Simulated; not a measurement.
# LiO2Co, r2SCAN: a self-consistent calculation at fixed positions

Program: an electronic-structure code (development build), plane waves with its own PAW datasets. The cell is a crystal's, with a point defect. It was generated, and needn't be a real material.

## Input

Lengths are in Å, energies in eV and positions fractional. Keys for the starting density, mixing and convergence are left out.

```yaml
crystal:
  lattice:
    - [1.434486, 2.473703, -0.003645]
    - [-1.41915, 2.464849, 0.001074]
    - [-0.012964, -1.648654, 4.746232]
  atoms:
    - { symbol: Li, position: [0.003083, 0.02202, 0.974478] }
    - { symbol: O, position: [0.566828, 0.565519, 0.514016] }
    - { symbol: Co, position: [0.216096, 0.311427, 0.731727] }
    - { symbol: O, position: [0.758113, 0.747898, 0.269094] }
kpoints:
  mp_grid: { grid: [7, 7, 4], shift: [0.0, 0.0, 0.0] }
magnetization:
  spin_polarized: false
scf:
  occupations: { method: tetrahedron }
  lower_state_search: "off"
hamiltonian:
  pseudopotentials: { kind: paw }
  xc: r2scan
basis:
  ecutwfc: 500
```

## Result

- Free energy: -6465.4771 eV per cell, -1616.3693 eV per atom (its zero depends on the PAW datasets)
- Valence electrons: 32
- k-points at the start of the run: 99
- Spin: not polarised

Electrons near each atom are the smooth valence density's integral over a sphere (radii in Å: Li 1.40, O 0.95, Co 1.39). The spheres may overlap, only waves up to 11 Å⁻¹ are summed, and the values aren't ionic charges.

| Atom | Electrons |
|---|---|
| Li 1 | 4.30 |
| O 2 | 5.57 |
| Co 3 | 17.28 |
| O 4 | 5.43 |

Long-wave Fourier components of the smooth valence density, as its integral over the cell times exp(-iG·r), in electrons:

| h k l | d, Å | Re | Im |
|---|---|---|---|
| 0 0 1 | 4.745 | -5.21 | 10.2 |
| 1 0 0 | 2.439 | 0.92 | -5.88 |
| 1 1 -1 | 2.433 | 2.23 | 8.80 |
| 0 1 0 | 2.429 | -5.96 | -5.48 |
| 0 0 2 | 2.373 | -9.23 | -1.80 |
| 1 0 -1 | 2.342 | -9.44 | -2.77 |
| 1 1 0 | 2.332 | -10.3 | -0.92 |
| 0 1 -1 | 2.327 | -8.13 | 3.19 |
| 1 0 1 | 2.030 | 16.2 | 1.45 |
| 1 1 -2 | 2.030 | 15.8 | -5.73 |
| 0 1 1 | 2.028 | 16.4 | -4.29 |
| 1 0 -2 | 1.872 | -0.69 | 6.55 |
| 1 1 1 | 1.865 | -0.24 | -4.49 |
| 0 1 -2 | 1.861 | 4.54 | 4.77 |

This state isn't known to be the ground state.
